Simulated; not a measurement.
# N3O6CdCs, PBE: a self-consistent calculation at fixed positions

Program: an electronic-structure code (development build), plane waves with its own PAW datasets. The cell is strained, with displaced atoms. It was generated, and needn't be a real material.

## Input

Lengths are in Å, energies in eV and positions fractional. Keys for the starting density, mixing and convergence are left out.

```yaml
crystal:
  lattice:
    - [3.891196, 2.25753, 3.117992]
    - [-3.887863, 2.255828, 3.115098]
    - [0.000193, -4.535616, 3.132361]
  atoms:
    - { symbol: "N", position: [0.045983, 0.090018, 0.487444] }
    - { symbol: "N", position: [0.473861, 0.030077, 0.100064] }
    - { symbol: "N", position: [0.094929, 0.47455, 0.038523] }
    - { symbol: O, position: [0.888952, 0.005822, 0.614457] }
    - { symbol: O, position: [0.614385, 0.868472, 0.993298] }
    - { symbol: O, position: [0.006237, 0.608789, 0.865195] }
    - { symbol: Cd, position: [0.024075, 0.023993, 0.014635] }
    - { symbol: O, position: [0.245456, 0.074622, 0.5776] }
    - { symbol: O, position: [0.565288, 0.248407, 0.082118] }
    - { symbol: O, position: [0.074822, 0.570889, 0.245987] }
    - { symbol: Cs, position: [0.562516, 0.551919, 0.555913] }
kpoints:
  mp_grid: { grid: [4, 4, 3], shift: [0.0, 0.0, 0.0] }
magnetization:
  spin_polarized: false
scf:
  occupations: { method: fermi_dirac }
  lower_state_search: "off"
hamiltonian:
  pseudopotentials: { kind: paw }
  xc: pbe
basis:
  ecutwfc: 420
```

## Result

- Free energy: -18472.8170 eV per cell, -1679.3470 eV per atom (its zero depends on the PAW datasets)
- Energy extrapolated to zero smearing: -18472.8169 eV per cell
- Valence electrons: 80
- k-points at the start of the run: 26
- Spin: not polarised

Electrons near each atom are the smooth valence density's integral over a sphere (radii in Å: N 1.02, O 0.95, Cd 1.40, Cs 1.40). The spheres may overlap, only waves up to 11 Å⁻¹ are summed, and the values aren't ionic charges.

| Atom | Electrons |
|---|---|
| N 1 | 6.40 |
| N 2 | 5.65 |
| N 3 | 5.81 |
| O 4 | 6.08 |
| O 5 | 5.83 |
| O 6 | 5.85 |
| Cd 7 | 18.53 |
| O 8 | 6.08 |
| O 9 | 5.84 |
| O 10 | 5.91 |
| Cs 11 | 6.71 |

Long-wave Fourier components of the smooth valence density, as its integral over the cell times exp(-iG·r), in electrons:

| h k l | d, Å | Re | Im |
|---|---|---|---|
| 0 0 1 | 5.511 | 19.8 | -1.02 |
| 1 0 0 | 5.473 | 20.3 | -3.43 |
| 0 1 0 | 5.468 | 19.7 | -2.72 |
| 1 0 -1 | 3.914 | 11.3 | -0.86 |
| 0 1 -1 | 3.913 | 11.8 | -1.90 |
| 1 -1 0 | 3.889 | 12.5 | -1.50 |
| 1 0 1 | 3.853 | 5.37 | 3.63 |
| 0 1 1 | 3.851 | 5.35 | 3.43 |
| 1 1 0 | 3.847 | 5.41 | 1.11 |
| 1 1 -1 | 3.188 | -6.77 | 5.71 |
| 1 -1 1 | 3.178 | -5.73 | 8.69 |
| 1 -1 -1 | 3.178 | -5.32 | -6.84 |
| 1 1 1 | 3.122 | 1.05 | 10.8 |
| 0 0 2 | 2.755 | 24.9 | -14.2 |

This state isn't known to be the ground state.
